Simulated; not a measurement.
# Sm3Pt3Mg3, r2SCAN: a self-consistent calculation at fixed positions

Program: an electronic-structure code (development build), plane waves with its own PAW datasets. The cell is strained, with displaced atoms. It was generated, and needn't be a real material.

## Input

Lengths are in Å, energies in eV and positions fractional. Keys for the starting density, mixing and convergence are left out.

```yaml
crystal:
  lattice:
    - [3.626319, 6.295339, 0.0192]
    - [-3.714468, 6.346232, -0.015255]
    - [0.018981, 0.001255, 4.026227]
  atoms:
    - { symbol: Sm, position: [0.42117, 0.600551, 0.03009] }
    - { symbol: Sm, position: [0.57119, 0.992232, 0.009797] }
    - { symbol: Sm, position: [0.997443, 0.42827, 0.03912] }
    - { symbol: Pt, position: [0.01024, 0.002448, 0.015447] }
    - { symbol: Mg, position: [0.735956, 0.232107, 0.617006] }
    - { symbol: Mg, position: [0.230571, 0.049868, 0.517118] }
    - { symbol: Mg, position: [0.042968, 0.724686, 0.45856] }
    - { symbol: Pt, position: [0.310158, 0.375329, 0.527264] }
    - { symbol: Pt, position: [0.642714, 0.655835, 0.558943] }
kpoints:
  mp_grid: { grid: [3, 3, 5], shift: [0.5, 0.5, 0.5] }
magnetization:
  spin_polarized: false
scf:
  occupations: { method: fermi_dirac }
  lower_state_search: standard
hamiltonian:
  pseudopotentials: { kind: paw }
  xc: r2scan
basis:
  ecutwfc: 500
```

## Result

- Free energy: -68155.5721 eV per cell, -7572.8413 eV per atom (its zero depends on the PAW datasets)
- Energy extrapolated to zero smearing: -68155.3274 eV per cell
- Valence electrons: 132
- k-points at the start of the run: 23
- Spin: not polarised

Electrons near each atom are the smooth valence density's integral over a sphere (radii in Å: Sm 1.40, Pt 1.40, Mg 1.40). The spheres may overlap, only waves up to 11 Å⁻¹ are summed, and the values aren't ionic charges.

| Atom | Electrons |
|---|---|
| Sm 1 | 13.91 |
| Sm 2 | 13.76 |
| Sm 3 | 13.81 |
| Pt 4 | 17.12 |
| Mg 5 | 9.20 |
| Mg 6 | 9.20 |
| Mg 7 | 9.35 |
| Pt 8 | 17.24 |
| Pt 9 | 17.18 |

Long-wave Fourier components of the smooth valence density, as its integral over the cell times exp(-iG·r), in electrons:

| h k l | d, Å | Re | Im |
|---|---|---|---|
| 0 1 0 | 6.386 | -5.70 | 1.67 |
| 1 1 0 | 6.320 | 1.87 | -2.62 |
| 1 0 0 | 6.309 | -1.46 | -6.19 |
| 0 0 1 | 4.026 | -1.76 | 4.71 |
| 1 2 0 | 3.676 | 17.1 | 1.96 |
| 1 -1 0 | 3.670 | 15.6 | 10.3 |
| 2 1 0 | 3.632 | 18.4 | 2.29 |
| 0 1 -1 | 3.418 | 8.93 | 1.99 |
| 1 0 1 | 3.407 | 1.57 | -2.00 |
| 1 1 1 | 3.397 | 10.4 | -1.81 |
| 1 1 -1 | 3.395 | 4.65 | -6.03 |
| 0 1 1 | 3.394 | 18.9 | 1.04 |
| 1 0 -1 | 3.381 | 15.3 | 12.2 |
| 0 2 0 | 3.193 | 16.8 | -8.38 |

This state isn't known to be the ground state.
